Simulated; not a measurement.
# Cu2Sc2O4, PBE: a self-consistent calculation at fixed positions

Program: an electronic-structure code (development build), plane waves with its own PAW datasets. The cell matches entry 4000166 of the Crystallography Open Database, at 0.966 times its volume per atom.

## Input

Lengths are in Å, energies in eV and positions fractional. Keys for the starting density, mixing and convergence are left out.

```yaml
crystal:
  lattice:
    - [3.1990282, 0.0, 0.0]
    - [-1.5995141, 2.77044127, 0.0]
    - [0.0, 0.0, 11.29353745]
  atoms:
    - { symbol: Cu, position: [0.3333, 0.6667, 0.25] }
    - { symbol: Cu, position: [0.6666, 0.3333, 0.75] }
    - { symbol: Sc, position: [0.0, 0.0, 0.0] }
    - { symbol: Sc, position: [0.0, 0.0, 0.5] }
    - { symbol: O, position: [0.3333, 0.6667, 0.08984] }
    - { symbol: O, position: [0.6666, 0.3333, 0.58984] }
    - { symbol: O, position: [0.3333, 0.6667, 0.41016] }
    - { symbol: O, position: [0.6667, 0.3334, 0.91016] }
kpoints:
  mp_grid: { grid: [6, 6, 2], shift: [0.0, 0.0, 0.5] }
magnetization:
  spin_polarized: false
scf:
  occupations: { method: fermi_dirac }
  lower_state_search: "off"
hamiltonian:
  pseudopotentials: { kind: paw }
  xc: pbe
basis:
  ecutwfc: 420
```

## Result

- Free energy: -19800.6967 eV per cell, -2475.0871 eV per atom (its zero depends on the PAW datasets)
- Energy extrapolated to zero smearing: -19800.6967 eV per cell
- Valence electrons: 84
- k-points at the start of the run: 36
- Spin: not polarised

Electrons near each atom are the smooth valence density's integral over a sphere (radii in Å: Cu 1.40, Sc 1.40, O 0.95). The spheres may overlap, only waves up to 11 Å⁻¹ are summed, and the values aren't ionic charges.

| Atom | Electrons |
|---|---|
| Cu 1 | 19.13 |
| Cu 2 | 19.13 |
| Sc 3 | 10.05 |
| Sc 4 | 10.05 |
| O 5 | 5.80 |
| O 6 | 5.80 |
| O 7 | 5.80 |
| O 8 | 5.80 |

Long-wave Fourier components of the smooth valence density, as its integral over the cell times exp(-iG·r), in electrons:

| h k l | d, Å | Re | Im |
|---|---|---|---|
| 0 0 2 | 5.647 | -7.22 | 0.00 |
| 0 0 4 | 2.823 | 29.5 | 0.00 |
| 0 1 0 | 2.770 | -10.8 | 0.00 |
| 1 0 0 | 2.770 | -10.8 | -0.01 |
| 1 -1 0 | 2.770 | -10.8 | -0.01 |
| 0 1 1 | 2.691 | 31.6 | 0.00 |
| 0 1 -1 | 2.691 | -31.6 | 0.00 |
| 1 0 1 | 2.691 | -31.6 | -0.01 |
| 1 0 -1 | 2.691 | 31.6 | 0.01 |
| 1 -1 1 | 2.691 | 31.6 | 0.01 |
| 1 -1 -1 | 2.691 | -31.6 | -0.01 |
| 0 1 2 | 2.487 | 20.4 | 0.00 |
| 0 1 -2 | 2.487 | 20.4 | 0.00 |
| 1 0 2 | 2.487 | 20.4 | 0.01 |

This state isn't known to be the ground state.
